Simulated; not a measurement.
# Si2Ag2P2, a composed functional: a self-consistent calculation at fixed positions

Program: an electronic-structure code (development build), plane waves with its own PAW datasets. The cell is a known structure type with other elements put in, at an estimated volume. It was generated, and needn't be a real material.

## Input

Lengths are in Å, energies in eV and positions fractional. Keys for the starting density, mixing and convergence are left out.

```yaml
crystal:
  lattice:
    - [4.116436, 0.0, 0.0]
    - [-2.058218, 3.564939, 0.0]
    - [0.0, 0.0, 7.710275]
  atoms:
    - { symbol: Si, position: [0.3333, 0.6667, 0.75] }
    - { symbol: Si, position: [0.6666, 0.3333, 0.25] }
    - { symbol: Ag, position: [0.3333, 0.6667, 0.25] }
    - { symbol: Ag, position: [0.6666, 0.3333, 0.75] }
    - { symbol: P, position: [0.0, 0.0, 0.0] }
    - { symbol: P, position: [0.0, 0.0, 0.5] }
kpoints:
  mp_grid: { grid: [5, 5, 3], shift: [0.0, 0.0, 0.0] }
magnetization:
  spin_polarized: false
scf:
  occupations: { method: gaussian, width: 0.1384 }
  lower_state_search: "off"
hamiltonian:
  pseudopotentials: { kind: paw }
  xc: { exchange: r2scan, correlation: pbesol }
basis:
  ecutwfc: 500
```

## Result

- Free energy: -18024.7971 eV per cell, -3004.1328 eV per atom (its zero depends on the PAW datasets)
- Energy extrapolated to zero smearing: -18024.7821 eV per cell
- Valence electrons: 56
- k-points at the start of the run: 18
- Spin: not polarised

Electrons near each atom are the smooth valence density's integral over a sphere (radii in Å: Si 1.40, Ag 1.40, P 1.39). The spheres may overlap, only waves up to 11 Å⁻¹ are summed, and the values aren't ionic charges.

| Atom | Electrons |
|---|---|
| Si 1 | 3.28 |
| Si 2 | 3.28 |
| Ag 3 | 18.30 |
| Ag 4 | 18.30 |
| P 5 | 4.08 |
| P 6 | 4.08 |

Long-wave Fourier components of the smooth valence density, as its integral over the cell times exp(-iG·r), in electrons:

| h k l | d, Å | Re | Im |
|---|---|---|---|
| 0 0 2 | 3.855 | -27.4 | 0.00 |
| 0 1 0 | 3.565 | -10.8 | 0.00 |
| 1 0 0 | 3.565 | -10.8 | 0.00 |
| 1 -1 0 | 3.565 | -10.8 | 0.00 |
| 0 1 1 | 3.236 | 20.9 | 0.00 |
| 0 1 -1 | 3.236 | -20.9 | 0.00 |
| 1 0 1 | 3.236 | -20.9 | -0.01 |
| 1 0 -1 | 3.236 | 20.9 | 0.01 |
| 1 -1 1 | 3.236 | 20.9 | 0.01 |
| 1 -1 -1 | 3.236 | -20.9 | -0.01 |
| 0 1 2 | 2.617 | 14.3 | 0.00 |
| 0 1 -2 | 2.617 | 14.3 | 0.00 |
| 1 0 2 | 2.617 | 14.3 | 0.00 |
| 1 0 -2 | 2.617 | 14.3 | 0.00 |

This state isn't known to be the ground state.
